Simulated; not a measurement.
# V6B4Sm2, PBE: a self-consistent calculation at fixed positions

Program: an electronic-structure code (development build), plane waves with its own PAW datasets. The cell is a known structure type with other elements put in, at an estimated volume. It was generated, and needn't be a real material.

## Input

Lengths are in Å, energies in eV and positions fractional. Keys for the starting density, mixing and convergence are left out.

```yaml
crystal:
  lattice:
    - [2.79180093, 4.83554095, 0.0]
    - [8.37540077, -4.83554095, 0.0]
    - [0.0, 0.0, 3.10087814]
  atoms:
    - { symbol: V, position: [0.25, 0.25, 0.5] }
    - { symbol: V, position: [0.75, 0.75, 0.5] }
    - { symbol: V, position: [0.0, 0.5, 0.5] }
    - { symbol: V, position: [0.5, 0.0, 0.5] }
    - { symbol: V, position: [0.25, 0.75, 0.5] }
    - { symbol: V, position: [0.75, 0.25, 0.5] }
    - { symbol: B, position: [0.0, 0.3333, 0.0] }
    - { symbol: B, position: [0.5, 0.8333, 0.0] }
    - { symbol: B, position: [0.49995, 0.16665, 0.0] }
    - { symbol: B, position: [0.99995, 0.66665, 0.0] }
    - { symbol: Sm, position: [0.0, 0.0, 0.0] }
    - { symbol: Sm, position: [0.5, 0.5, 0.0] }
kpoints:
  mp_grid: { grid: [3, 2, 6], shift: [0.5, 0.0, 0.0] }
magnetization:
  spin_polarized: true
scf:
  occupations: { method: methfessel_paxton, width: 0.0204 }
hamiltonian:
  pseudopotentials: { kind: paw }
  xc: pbe
basis:
  ecutwfc: 420
```

## Result

- Free energy: -34588.3360 eV per cell, -2882.3613 eV per atom (its zero depends on the PAW datasets)
- Energy extrapolated to zero smearing: -34588.3361 eV per cell
- Valence electrons: 122
- k-points at the start of the run: 16
- Spin: collinear
- Total spin moment of the cell: about 10.9 μB

Electrons near each atom are the smooth valence density's integral over a sphere (radii in Å: V 1.40, B 1.15, Sm 1.40). The spheres may overlap, only waves up to 11 Å⁻¹ are summed, and the values aren't ionic charges. The spin moments are the program's own, from other spheres that don't overlap.

| Atom | Electrons | Spin moment, μB |
|---|---|---|
| V 1 | 12.41 | -0.08 |
| V 2 | 12.41 | -0.08 |
| V 3 | 12.41 | -0.03 |
| V 4 | 12.41 | -0.03 |
| V 5 | 12.41 | -0.07 |
| V 6 | 12.41 | -0.07 |
| B 7 | 2.95 | -0.02 |
| B 8 | 2.95 | -0.02 |
| B 9 | 2.95 | -0.02 |
| B 10 | 2.95 | -0.02 |
| Sm 11 | 13.88 | 5.49 |
| Sm 12 | 13.88 | 5.49 |

Long-wave Fourier components of the smooth valence density, as its integral over the cell times exp(-iG·r), in electrons:

| h k l | d, Å | Re | Im |
|---|---|---|---|
| 1 -1 0 | 4.835 | -1.60 | 0.00 |
| 1 1 0 | 4.835 | -1.60 | 0.00 |
| 0 2 0 | 4.835 | -1.60 | 0.00 |
| 0 0 1 | 3.101 | -27.4 | 0.00 |
| 2 0 0 | 2.792 | 5.70 | 0.00 |
| 1 -3 0 | 2.792 | 5.68 | 0.00 |
| 1 3 0 | 2.792 | 5.68 | 0.00 |
| 1 -1 1 | 2.610 | 27.7 | 0.00 |
| 1 -1 -1 | 2.610 | 27.7 | 0.00 |
| 1 1 1 | 2.610 | 27.7 | 0.00 |
| 1 1 -1 | 2.610 | 27.7 | 0.00 |
| 0 2 1 | 2.610 | 27.7 | 0.00 |
| 0 2 -1 | 2.610 | 27.7 | 0.00 |
| 2 -2 0 | 2.418 | 53.1 | 0.00 |

This state isn't known to be the ground state. An open f shell has many self-consistent states, and a run often ends in a higher one.
